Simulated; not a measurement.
# Au, r2SCAN: a self-consistent calculation at fixed positions

Program: an electronic-structure code (development build), plane waves with its own PAW datasets. The system is an isolated atom, molecule or cluster in a periodic box.

## Input

Lengths are in Å, energies in eV and positions fractional. Keys for the starting density, mixing and convergence are left out.

```yaml
crystal:
  lattice:
    - [9.217463, 0.0, 0.0]
    - [0.0, 8.589335, 0.0]
    - [0.0, 0.0, 11.550082]
  atoms:
    - { symbol: Au, position: [0.170837, 0.766369, 0.741113] }
kpoints:
  mp_grid: { grid: [1, 1, 1], shift: [0.0, 0.0, 0.0] }
magnetization:
  spin_polarized: false
scf:
  occupations: { method: fermi_dirac }
  lower_state_search: "off"
hamiltonian:
  pseudopotentials: { kind: paw }
  xc: r2scan
basis:
  ecutwfc: 500
```

## Result

- Free energy: -13159.8825 eV per cell, -13159.8825 eV per atom (its zero depends on the PAW datasets)
- Energy extrapolated to zero smearing: -13159.8132 eV per cell
- Valence electrons: 19
- k-points at the start of the run: 1
- Spin: not polarised

Electrons near each atom are the smooth valence density's integral over a sphere (radii in Å: Au 1.40). The spheres may overlap, only waves up to 11 Å⁻¹ are summed, and the values aren't ionic charges.

| Atom | Electrons |
|---|---|
| Au 1 | 17.58 |

Long-wave Fourier components of the smooth valence density, as its integral over the cell times exp(-iG·r), in electrons:

| h k l | d, Å | Re | Im |
|---|---|---|---|
| 0 0 1 | 11.550 | -1.02 | 18.3 |
| 1 0 0 | 9.217 | 8.57 | -15.8 |
| 0 1 0 | 8.589 | 1.83 | 17.7 |
| 1 0 1 | 7.205 | 14.8 | 9.11 |
| 1 0 -1 | 7.205 | -15.7 | -7.41 |
| 0 1 1 | 6.892 | -17.2 | 0.81 |
| 0 1 -1 | 6.892 | 17.0 | -2.72 |
| 1 1 0 | 6.284 | 15.6 | 6.48 |
| 1 -1 0 | 6.284 | -13.9 | -9.53 |
| 0 0 2 | 5.775 | -16.4 | -1.84 |
| 1 1 1 | 5.520 | -7.10 | 14.7 |
| 1 1 -1 | 5.520 | 5.42 | -15.4 |
| 1 -1 1 | 5.520 | 9.95 | -12.9 |
| 1 -1 -1 | 5.520 | -8.45 | 13.9 |

This state isn't known to be the ground state.
